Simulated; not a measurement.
# Ba4As2, PBEsol: a self-consistent calculation at fixed positions

Program: an electronic-structure code (development build), plane waves with its own PAW datasets. The cell matches entry 9008352 of the Crystallography Open Database, at 0.972 times its volume per atom.

## Input

Lengths are in Å, energies in eV and positions fractional. Keys for the starting density, mixing and convergence are left out.

```yaml
crystal:
  lattice:
    - [0.0, 5.080982, 0.0]
    - [5.080982, 0.0, 0.0]
    - [2.540491, 2.540491, -8.597061]
  atoms:
    - { symbol: Ba, position: [0.5, 0.0, 0.0] }
    - { symbol: Ba, position: [0.0, 0.5, 0.0] }
    - { symbol: Ba, position: [0.325, 0.325, 0.35] }
    - { symbol: Ba, position: [0.675, 0.675, 0.65] }
    - { symbol: As, position: [0.136, 0.136, 0.728] }
    - { symbol: As, position: [0.864, 0.864, 0.272] }
kpoints:
  mp_grid: { grid: [4, 4, 2], shift: [0.0, 0.0, 0.5] }
magnetization:
  spin_polarized: false
scf:
  occupations: { method: fermi_dirac }
  lower_state_search: "off"
hamiltonian:
  pseudopotentials: { kind: paw }
  xc: pbesol
basis:
  ecutwfc: 420
```

## Result

- Free energy: -33081.6481 eV per cell, -5513.6080 eV per atom (its zero depends on the PAW datasets)
- Energy extrapolated to zero smearing: -33081.5843 eV per cell
- Valence electrons: 70
- k-points at the start of the run: 10
- Spin: not polarised

Electrons near each atom are the smooth valence density's integral over a sphere (radii in Å: Ba 1.40, As 1.40). The spheres may overlap, only waves up to 11 Å⁻¹ are summed, and the values aren't ionic charges.

| Atom | Electrons |
|---|---|
| Ba 1 | 7.44 |
| Ba 2 | 7.44 |
| Ba 3 | 7.36 |
| Ba 4 | 7.36 |
| As 5 | 13.97 |
| As 6 | 13.97 |

Long-wave Fourier components of the smooth valence density, as its integral over the cell times exp(-iG·r), in electrons:

| h k l | d, Å | Re | Im |
|---|---|---|---|
| 0 0 1 | 8.597 | 3.18 | 0.00 |
| 0 1 0 | 4.873 | 11.1 | 0.00 |
| 0 1 1 | 4.873 | 11.1 | 0.00 |
| 1 0 0 | 4.873 | 11.1 | 0.00 |
| 1 0 1 | 4.873 | 11.1 | 0.00 |
| 0 0 2 | 4.298 | -15.8 | 0.00 |
| 0 1 2 | 3.802 | -9.98 | 0.00 |
| 0 1 -1 | 3.802 | -9.98 | 0.00 |
| 1 0 2 | 3.802 | -9.98 | 0.00 |
| 1 0 -1 | 3.802 | -9.98 | 0.00 |
| 1 1 1 | 3.593 | 22.7 | 0.00 |
| 1 -1 0 | 3.593 | 22.7 | 0.00 |
| 1 1 0 | 3.315 | -15.7 | 0.00 |
| 1 1 2 | 3.315 | -15.7 | 0.00 |

This state isn't known to be the ground state.
